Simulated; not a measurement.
# N8Si6, r2SCAN: a self-consistent calculation at fixed positions

Program: an electronic-structure code (development build), plane waves with its own PAW datasets. The cell matches entry 1001246 of the Crystallography Open Database, at 0.994 times its volume per atom.

## Input

Lengths are in Å, energies in eV and positions fractional. Keys for the starting density, mixing and convergence are left out.

```yaml
crystal:
  lattice:
    - [7.601431, 0.0, 0.0]
    - [-3.800716, 6.583037, 0.0]
    - [0.0, 0.0, 2.907445]
  atoms:
    - { symbol: "N", position: [0.3333, 0.6667, 0.25] }
    - { symbol: "N", position: [0.6666, 0.3333, 0.75] }
    - { symbol: "N", position: [0.3359, 0.0328, 0.25] }
    - { symbol: "N", position: [0.3031, 0.3359, 0.75] }
    - { symbol: "N", position: [0.9672, 0.3031, 0.25] }
    - { symbol: "N", position: [0.6641, 0.9672, 0.75] }
    - { symbol: "N", position: [0.6969, 0.6641, 0.25] }
    - { symbol: "N", position: [0.0328, 0.6969, 0.75] }
    - { symbol: Si, position: [0.1784, 0.7749, 0.25] }
    - { symbol: Si, position: [0.4035, 0.1784, 0.75] }
    - { symbol: Si, position: [0.2251, 0.4035, 0.25] }
    - { symbol: Si, position: [0.8216, 0.2251, 0.75] }
    - { symbol: Si, position: [0.5965, 0.8216, 0.25] }
    - { symbol: Si, position: [0.7749, 0.5965, 0.75] }
kpoints:
  mp_grid: { grid: [3, 3, 6], shift: [0.0, 0.0, 0.0] }
magnetization:
  spin_polarized: false
scf:
  occupations: { method: fermi_dirac }
  lower_state_search: "off"
hamiltonian:
  pseudopotentials: { kind: paw }
  xc: r2scan
basis:
  ecutwfc: 500
```

## Result

- Free energy: -6930.6788 eV per cell, -495.0485 eV per atom (its zero depends on the PAW datasets)
- Energy extrapolated to zero smearing: -6930.6788 eV per cell
- Valence electrons: 64
- k-points at the start of the run: 20
- Spin: not polarised

Electrons near each atom are the smooth valence density's integral over a sphere (radii in Å: N 1.02, Si 1.40). The spheres may overlap, only waves up to 11 Å⁻¹ are summed, and the values aren't ionic charges.

| Atom | Electrons |
|---|---|
| N 1 | 5.39 |
| N 2 | 5.39 |
| N 3 | 5.39 |
| N 4 | 5.39 |
| N 5 | 5.39 |
| N 6 | 5.39 |
| N 7 | 5.39 |
| N 8 | 5.39 |
| Si 9 | 5.67 |
| Si 10 | 5.67 |
| Si 11 | 5.67 |
| Si 12 | 5.67 |
| Si 13 | 5.67 |
| Si 14 | 5.67 |

Long-wave Fourier components of the smooth valence density, as its integral over the cell times exp(-iG·r), in electrons:

| h k l | d, Å | Re | Im |
|---|---|---|---|
| 0 1 0 | 6.583 | -4.78 | 0.00 |
| 1 -1 0 | 6.583 | -4.79 | 0.00 |
| 1 0 0 | 6.583 | -4.79 | 0.00 |
| 1 -2 0 | 3.801 | -5.42 | 0.00 |
| 1 1 0 | 3.801 | -5.42 | 0.00 |
| 2 -1 0 | 3.801 | -5.42 | 0.01 |
| 0 2 0 | 3.292 | -9.28 | 0.00 |
| 2 -2 0 | 3.292 | -9.28 | 0.00 |
| 2 0 0 | 3.292 | -9.28 | 0.00 |
| 0 1 1 | 2.660 | 5.37 | 0.00 |
| 0 1 -1 | 2.660 | -5.37 | 0.00 |
| 1 -1 1 | 2.660 | 5.37 | 0.00 |
| 1 -1 -1 | 2.660 | -5.37 | 0.00 |
| 1 0 1 | 2.660 | -5.37 | 0.00 |

This state isn't known to be the ground state.
